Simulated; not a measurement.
# Fe2Er6, r2SCAN: a self-consistent calculation at fixed positions

Program: an electronic-structure code (development build), plane waves with its own PAW datasets. The cell is a known structure type with other elements put in, at an estimated volume. It was generated, and needn't be a real material.

## Input

Lengths are in Å, energies in eV and positions fractional. Keys for the starting density, mixing and convergence are left out.

```yaml
crystal:
  lattice:
    - [3.19813497, -5.77673071, 0.0]
    - [3.19813497, -2.00307838, -5.41832503]
    - [6.81625471, 0.0, 0.0]
  atoms:
    - { symbol: Fe, position: [0.0, 0.0, 0.0] }
    - { symbol: Fe, position: [0.5, 0.5, 0.5] }
    - { symbol: Er, position: [0.3393, 0.75, 0.75] }
    - { symbol: Er, position: [0.1607, 0.3393, 0.75] }
    - { symbol: Er, position: [0.75, 0.1607, 0.75] }
    - { symbol: Er, position: [0.6607, 0.25, 0.25] }
    - { symbol: Er, position: [0.8393, 0.6607, 0.25] }
    - { symbol: Er, position: [0.25, 0.8393, 0.25] }
kpoints:
  mp_grid: { grid: [4, 4, 3], shift: [0.5, 0.5, 0.5] }
magnetization:
  spin_polarized: false
scf:
  occupations: { method: gaussian, width: 0.0247 }
hamiltonian:
  pseudopotentials: { kind: paw }
  xc: r2scan
basis:
  ecutwfc: 500
```

## Result

- Free energy: -81545.5156 eV per cell, -10193.1895 eV per atom (its zero depends on the PAW datasets)
- Energy extrapolated to zero smearing: -81545.4939 eV per cell
- Valence electrons: 164
- k-points at the start of the run: 24 (the crystal's symmetry wasn't imposed)
- Spin: not polarised

Electrons near each atom are the smooth valence density's integral over a sphere (radii in Å: Fe 1.40, Er 1.40). The spheres may overlap, only waves up to 11 Å⁻¹ are summed, and the values aren't ionic charges.

| Atom | Electrons |
|---|---|
| Fe 1 | 16.51 |
| Fe 2 | 16.51 |
| Er 3 | 20.23 |
| Er 4 | 20.23 |
| Er 5 | 20.23 |
| Er 6 | 20.23 |
| Er 7 | 20.23 |
| Er 8 | 20.23 |

Long-wave Fourier components of the smooth valence density, as its integral over the cell times exp(-iG·r), in electrons:

| h k l | d, Å | Re | Im |
|---|---|---|---|
| 1 1 0 | 4.740 | 53.2 | 0.00 |
| 1 0 1 | 4.740 | 53.2 | 0.00 |
| 0 1 1 | 4.740 | 53.2 | 0.00 |
| 1 0 -1 | 3.405 | 3.28 | 0.00 |
| 0 1 -1 | 3.405 | 3.28 | 0.00 |
| 1 1 2 | 3.405 | 3.27 | 0.00 |
| 1 -1 0 | 3.301 | -14.2 | 0.00 |
| 2 1 1 | 3.301 | -14.1 | 0.00 |
| 1 2 1 | 3.301 | -14.1 | 0.00 |
| 0 1 2 | 2.916 | 0.02 | 0.00 |
| 2 1 0 | 2.851 | -55.2 | 0.00 |
| 1 -1 -1 | 2.851 | 55.2 | 0.00 |
| 1 -1 1 | 2.851 | -55.2 | 0.00 |
| 1 2 0 | 2.851 | 55.2 | 0.00 |

This state isn't known to be the ground state.
